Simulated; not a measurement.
# Pt4Tl8, PBE: a self-consistent calculation at fixed positions

Program: an electronic-structure code (development build), plane waves with its own PAW datasets. The cell is a known structure type with other elements put in, then strained and with its atoms displaced. It was generated, and needn't be a real material.

## Input

Lengths are in Å, energies in eV and positions fractional. Keys for the starting density, mixing and convergence are left out.

```yaml
crystal:
  lattice:
    - [6.490913, 0.05912, 0.089504]
    - [0.05912, 6.637433, 0.114903]
    - [0.089504, 0.114903, 6.669621]
  atoms:
    - { symbol: Pt, position: [0.988886, 0.000899, 0.992712] }
    - { symbol: Pt, position: [0.494601, 0.995519, 0.522117] }
    - { symbol: Pt, position: [0.493275, 0.504125, 0.006395] }
    - { symbol: Pt, position: [0.011128, 0.494127, 0.495242] }
    - { symbol: Tl, position: [0.383688, 0.36554, 0.346324] }
    - { symbol: Tl, position: [0.131251, 0.621925, 0.868294] }
    - { symbol: Tl, position: [0.893173, 0.144048, 0.638794] }
    - { symbol: Tl, position: [0.658083, 0.851066, 0.144041] }
    - { symbol: Tl, position: [0.635097, 0.615827, 0.623042] }
    - { symbol: Tl, position: [0.886951, 0.3812, 0.149044] }
    - { symbol: Tl, position: [0.128583, 0.864558, 0.364903] }
    - { symbol: Tl, position: [0.383919, 0.118708, 0.880147] }
kpoints:
  mp_grid: { grid: [3, 3, 3], shift: [0.5, 0.0, 0.0] }
magnetization:
  spin_polarized: false
scf:
  occupations: { method: fermi_dirac }
  lower_state_search: "off"
hamiltonian:
  pseudopotentials: { kind: paw }
  xc: pbe
basis:
  ecutwfc: 420
```

## Result

- Free energy: -141644.0802 eV per cell, -11803.6734 eV per atom (its zero depends on the PAW datasets)
- Energy extrapolated to zero smearing: -141643.9824 eV per cell
- Valence electrons: 176
- k-points at the start of the run: 14
- Spin: not polarised

Electrons near each atom are the smooth valence density's integral over a sphere (radii in Å: Pt 1.40, Tl 1.40). The spheres may overlap, only waves up to 11 Å⁻¹ are summed, and the values aren't ionic charges.

| Atom | Electrons |
|---|---|
| Pt 1 | 17.11 |
| Pt 2 | 17.00 |
| Pt 3 | 17.11 |
| Pt 4 | 17.16 |
| Tl 5 | 11.45 |
| Tl 6 | 11.38 |
| Tl 7 | 11.41 |
| Tl 8 | 11.40 |
| Tl 9 | 11.37 |
| Tl 10 | 11.39 |
| Tl 11 | 11.36 |
| Tl 12 | 11.36 |

Long-wave Fourier components of the smooth valence density, as its integral over the cell times exp(-iG·r), in electrons:

| h k l | d, Å | Re | Im |
|---|---|---|---|
| 0 0 1 | 6.665 | 0.44 | -1.28 |
| 0 1 0 | 6.634 | -2.88 | 0.45 |
| 1 0 0 | 6.488 | 2.31 | -0.44 |
| 0 1 1 | 4.784 | 1.89 | 5.41 |
| 1 0 1 | 4.713 | 0.35 | -0.45 |
| 1 1 0 | 4.679 | -1.27 | -0.29 |
| 0 1 -1 | 4.623 | -0.48 | -3.95 |
| 1 -1 0 | 4.599 | 1.44 | 1.66 |
| 1 0 -1 | 4.588 | -1.29 | 1.16 |
| 1 1 1 | 3.910 | 31.7 | 5.36 |
| 1 -1 -1 | 3.794 | 33.0 | 5.43 |
| 1 -1 1 | 3.777 | 31.0 | -2.94 |
| 1 1 -1 | 3.754 | 27.0 | 4.46 |
| 0 0 2 | 3.332 | 38.1 | -2.35 |

This state isn't known to be the ground state.
